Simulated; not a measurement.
# Zr2P2, r2SCAN +U: a self-consistent calculation at fixed positions

Program: an electronic-structure code (development build), plane waves with its own PAW datasets. The cell is strained, with displaced atoms. It was generated, and needn't be a real material.

## Input

Lengths are in Å, energies in eV and positions fractional. Keys for the starting density, mixing and convergence are left out.

```yaml
crystal:
  lattice:
    - [-2.695734, 5.053197, 2.585985]
    - [2.644697, -0.013985, 2.562918]
    - [2.641052, 2.504427, -0.01034]
  atoms:
    - { symbol: Zr, position: [0.997788, 0.014918, 0.996524] }
    - { symbol: Zr, position: [0.484418, 0.461945, 0.043849] }
    - { symbol: P, position: [0.262249, 0.724023, 0.516729] }
    - { symbol: P, position: [0.730025, 0.262366, 0.47724] }
kpoints:
  mp_grid: { grid: [3, 6, 6], shift: [0.0, 0.5, 0.5] }
magnetization:
  spin_polarized: false
scf:
  occupations: { method: fermi_dirac }
  lower_state_search: "off"
hamiltonian:
  pseudopotentials: { kind: paw }
  xc: r2scan
  hubbard:
    projectors: all-electron-ortho-atomic
    sites: [{ species: Zr, l: d, u_eff: 6.65 }]
basis:
  ecutwfc: 500
```

## Result

- Free energy: -9899.5831 eV per cell, -2474.8958 eV per atom (its zero depends on the PAW datasets)
- Energy extrapolated to zero smearing: -9899.5567 eV per cell
- Valence electrons: 34
- k-points at the start of the run: 54
- Spin: not polarised

Electrons near each atom are the smooth valence density's integral over a sphere (radii in Å: Zr 1.40, P 1.39). The spheres may overlap, only waves up to 11 Å⁻¹ are summed, and the values aren't ionic charges.

| Atom | Electrons |
|---|---|
| Zr 1 | 10.01 |
| Zr 2 | 10.29 |
| P 3 | 5.27 |
| P 4 | 5.17 |

Eigenvalues of the Hubbard occupation matrices (for one spin):

- Zr 1 4d: 0.24 0.27 0.29 0.31 0.35
- Zr 2 4d: 0.22 0.25 0.29 0.33 0.41

Long-wave Fourier components of the smooth valence density, as the integral over the cell of the density times exp(-iG·r), in electrons:

| h k l | d, Å | Re | Im |
|---|---|---|---|
| 1 0 0 | 6.000 | -0.78 | -0.84 |
| 0 1 1 | 3.160 | -0.07 | -0.23 |
| 0 1 0 | 3.102 | -0.40 | -2.08 |
| 1 0 1 | 3.051 | 0.98 | 1.34 |
| 2 0 0 | 3.000 | 7.84 | 1.13 |
| 1 -1 0 | 2.983 | 7.86 | -0.13 |
| 0 0 1 | 2.977 | 7.65 | -1.57 |
| 1 1 1 | 2.962 | 7.83 | -0.32 |
| 1 -1 -1 | 2.655 | 12.9 | 1.01 |
| 1 1 0 | 2.574 | 11.8 | 1.38 |
| 2 0 1 | 2.519 | 11.4 | 0.01 |
| 1 0 -1 | 2.399 | 0.20 | -1.65 |
| 2 -1 0 | 2.381 | 0.61 | 0.72 |
| 2 1 1 | 2.335 | 0.42 | -0.79 |

A later search on this cell and these settings reached a state 22 meV per atom lower, so the state above isn't the ground state.
